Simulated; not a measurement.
# O4F8, r2SCAN: a self-consistent calculation at fixed positions

Program: an electronic-structure code (development build), plane waves with its own PAW datasets. The cell is a known structure type with other elements put in, at an estimated volume, with no exact symmetry. It was generated, and needn't be a real material.

## Input

Lengths are in Å, energies in eV and positions fractional. Keys for the starting density, mixing and convergence are left out.

```yaml
crystal:
  lattice:
    - [-0.06498961, 5.45289912, 0.11834649]
    - [5.26445772, -0.06498961, -0.01221192]
    - [2.60861858, 2.60785029, -3.69556339]
  atoms:
    - { symbol: O, position: [0.350796, 0.110045, 0.794414] }
    - { symbol: O, position: [0.102079, 0.365786, 0.274243] }
    - { symbol: O, position: [0.653226, 0.887407, 0.209446] }
    - { symbol: O, position: [0.899393, 0.658516, 0.697267] }
    - { symbol: F, position: [0.601259, 0.207029, 0.609977] }
    - { symbol: F, position: [0.225874, 0.282509, 0.120731] }
    - { symbol: F, position: [0.296926, 0.206738, 0.582116] }
    - { symbol: F, position: [0.207029, 0.578253, 0.085045] }
    - { symbol: F, position: [0.3797, 0.809739, 0.387302] }
    - { symbol: F, position: [0.820954, 0.353298, 0.890126] }
    - { symbol: F, position: [0.709932, 0.795154, 0.413847] }
    - { symbol: F, position: [0.798625, 0.703872, 0.880122] }
kpoints:
  mp_grid: { grid: [4, 4, 5], shift: [0.0, 0.0, 0.0] }
magnetization:
  spin_polarized: false
scf:
  occupations: { method: fermi_dirac, width: 0.0477 }
  lower_state_search: "off"
hamiltonian:
  pseudopotentials: { kind: paw }
  xc: r2scan
basis:
  ecutwfc: 500
```

## Result

- Free energy: -8685.2143 eV per cell, -723.7679 eV per atom (its zero depends on the PAW datasets)
- Energy extrapolated to zero smearing: -8685.2143 eV per cell
- Valence electrons: 80
- k-points at the start of the run: 42
- Spin: not polarised

Electrons near each atom are the smooth valence density's integral over a sphere (radii in Å: O 0.95, F 0.96). The spheres may overlap, only waves up to 11 Å⁻¹ are summed, and the values aren't ionic charges.

| Atom | Electrons |
|---|---|
| O 1 | 7.36 |
| O 2 | 9.10 |
| O 3 | 7.04 |
| O 4 | 7.62 |
| F 5 | 7.49 |
| F 6 | 7.91 |
| F 7 | 7.40 |
| F 8 | 8.52 |
| F 9 | 7.13 |
| F 10 | 6.98 |
| F 11 | 7.45 |
| F 12 | 7.99 |

Long-wave Fourier components of the smooth valence density, as its integral over the cell times exp(-iG·r), in electrons:

| h k l | d, Å | Re | Im |
|---|---|---|---|
| 1 0 0 | 4.502 | -3.29 | -1.11 |
| 1 0 1 | 4.315 | 0.15 | -0.20 |
| 0 1 1 | 4.315 | -3.52 | -1.66 |
| 0 1 0 | 4.299 | -3.12 | -1.94 |
| 1 -1 0 | 3.832 | 1.10 | 0.53 |
| 0 0 1 | 3.746 | -0.75 | 0.28 |
| 1 1 1 | 3.740 | 0.37 | 1.96 |
| 1 -1 -1 | 2.725 | -27.3 | 4.21 |
| 2 0 1 | 2.724 | -25.2 | 2.60 |
| 1 1 0 | 2.684 | -27.4 | 1.55 |
| 1 -1 1 | 2.634 | 24.7 | 1.91 |
| 0 2 1 | 2.632 | 27.7 | -3.70 |
| 1 1 2 | 2.611 | 28.0 | 3.69 |
| 2 -1 0 | 2.352 | 7.01 | 0.67 |

This state isn't known to be the ground state.
